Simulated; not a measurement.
# Pb2Rh2, LDA +U with spin-orbit coupling: a self-consistent calculation at fixed positions

Program: an electronic-structure code (development build), plane waves with its own PAW datasets. The cell is a known structure type with other elements put in, at an estimated volume. It was generated, and needn't be a real material.

## Input

Lengths are in Å, energies in eV and positions fractional. Keys for the starting density, mixing and convergence are left out.

```yaml
crystal:
  lattice:
    - [4.1376348, 0.0, 0.0]
    - [-2.06881691, 3.58329798, 0.0]
    - [0.0, 0.0, 5.31287804]
  atoms:
    - { symbol: Pb, position: [0.0, 0.0, 0.0] }
    - { symbol: Pb, position: [0.0, 0.0, 0.5] }
    - { symbol: Rh, position: [0.3333, 0.6667, 0.25], spin: 1, spin_axis: [0.0, 0.0, 1.0] }
    - { symbol: Rh, position: [0.6666, 0.3333, 0.75], spin: 1, spin_axis: [0.0, 0.0, 1.0] }
kpoints:
  mp_grid: { grid: [5, 5, 4], shift: [0.0, 0.0, 0.0] }
magnetization:
  noncollinear: true
  spin_orbit: true
scf:
  occupations: { method: fermi_dirac }
hamiltonian:
  pseudopotentials: { kind: paw_fr }
  xc: lda
  hubbard:
    projectors: all-electron-ortho-atomic
    sites: [{ species: Rh, l: d, u_eff: 1.77 }]
basis:
  ecutwfc: 420
```

## Result

- Free energy: -35834.6775 eV per cell, -8958.6694 eV per atom (its zero depends on the PAW datasets)
- Energy extrapolated to zero smearing: -35834.6271 eV per cell
- Valence electrons: 62
- k-points at the start of the run: 45
- Spin: spinor wavefunctions, with every site's spin moment under 0.01 μB

Electrons near each atom are the smooth valence density's integral over a sphere (radii in Å: Pb 1.40, Rh 1.40). The spheres may overlap, only waves up to 11 Å⁻¹ are summed, and the values aren't ionic charges.

| Atom | Electrons |
|---|---|
| Pb 1 | 12.44 |
| Pb 2 | 12.44 |
| Rh 3 | 16.32 |
| Rh 4 | 16.32 |

Eigenvalues of the Hubbard occupation matrices (spin and orbital together):

- Rh 3 4d: 0.79 0.79 0.82 0.82 0.86 0.86 0.90 0.90 0.95 0.95
- Rh 4 4d: 0.79 0.79 0.82 0.82 0.86 0.86 0.90 0.90 0.95 0.95

Long-wave Fourier components of the smooth valence density, as the integral over the cell of the density times exp(-iG·r), in electrons:

| h k l | d, Å | Re | Im |
|---|---|---|---|
| 0 1 0 | 3.583 | 5.33 | 0.00 |
| 1 -1 0 | 3.583 | 5.32 | 0.00 |
| 1 0 0 | 3.583 | 5.32 | 0.00 |
| 0 1 1 | 2.971 | 18.4 | 0.00 |
| 0 1 -1 | 2.971 | -18.4 | 0.00 |
| 1 0 1 | 2.971 | -18.4 | -0.01 |
| 1 0 -1 | 2.971 | 18.4 | 0.01 |
| 1 -1 1 | 2.971 | 18.4 | 0.01 |
| 1 -1 -1 | 2.971 | -18.4 | -0.01 |
| 0 0 2 | 2.656 | -6.27 | 0.00 |
| 0 1 2 | 2.134 | 16.9 | 0.00 |
| 0 1 -2 | 2.134 | 16.9 | 0.00 |
| 1 0 2 | 2.134 | 16.9 | 0.00 |
| 1 0 -2 | 2.134 | 16.9 | 0.00 |

This state isn't known to be the ground state.
